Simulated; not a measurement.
# RuO2, a composed functional: a self-consistent calculation at fixed positions

Program: an electronic-structure code (development build), plane waves with its own PAW datasets. The cell is a known structure type with other elements put in, at an estimated volume. It was generated, and needn't be a real material.

## Input

Lengths are in Å, energies in eV and positions fractional. Keys for the starting density, mixing and convergence are left out.

```yaml
crystal:
  lattice:
    - [0.0, 2.92971992, 0.0]
    - [2.53785536, -1.46485946, 0.0]
    - [0.86449645, 1.46485946, -4.71123608]
  atoms:
    - { symbol: Ru, position: [0.0, 0.0, 0.0] }
    - { symbol: O, position: [0.493, 0.755, 0.769] }
    - { symbol: O, position: [0.507, 0.245, 0.231] }
kpoints:
  mp_grid: { grid: [7, 7, 4], shift: [0.5, 0.0, 0.5] }
magnetization:
  spin_polarized: false
scf:
  occupations: { method: fermi_dirac, width: 0.0892 }
  lower_state_search: "off"
hamiltonian:
  pseudopotentials: { kind: paw }
  xc: { exchange: b88, correlation: none }
basis:
  ecutwfc: 420
```

## Result

- Free energy: -6951.1153 eV per cell, -2317.0384 eV per atom (its zero depends on the PAW datasets)
- Energy extrapolated to zero smearing: -6951.0631 eV per cell
- Valence electrons: 28
- k-points at the start of the run: 98
- Spin: not polarised

Electrons near each atom are the smooth valence density's integral over a sphere (radii in Å: Ru 1.40, O 0.95). The spheres may overlap, only waves up to 11 Å⁻¹ are summed, and the values aren't ionic charges.

| Atom | Electrons |
|---|---|
| Ru 1 | 15.68 |
| O 2 | 5.67 |
| O 3 | 5.67 |

Long-wave Fourier components of the smooth valence density, as the integral over the cell of the density times exp(-iG·r), in electrons:

| h k l | d, Å | Re | Im |
|---|---|---|---|
| 0 0 1 | 4.711 | 13.8 | 0.00 |
| 1 0 1 | 2.498 | 7.32 | 0.00 |
| 1 -1 0 | 2.498 | 7.32 | 0.00 |
| 0 1 0 | 2.496 | 8.13 | 0.00 |
| 0 1 1 | 2.392 | 0.20 | 0.00 |
| 1 0 0 | 2.387 | 0.12 | 0.00 |
| 1 -1 1 | 2.387 | 0.12 | 0.00 |
| 0 0 2 | 2.356 | 0.40 | 0.00 |
| 1 -1 -1 | 2.063 | 12.2 | 0.00 |
| 1 0 2 | 2.063 | 12.2 | 0.00 |
| 0 1 -1 | 2.057 | 12.3 | 0.00 |
| 0 1 2 | 1.892 | 3.81 | 0.00 |
| 1 0 -1 | 1.886 | 4.36 | 0.00 |
| 1 -1 2 | 1.886 | 4.36 | 0.00 |

This state isn't known to be the ground state.
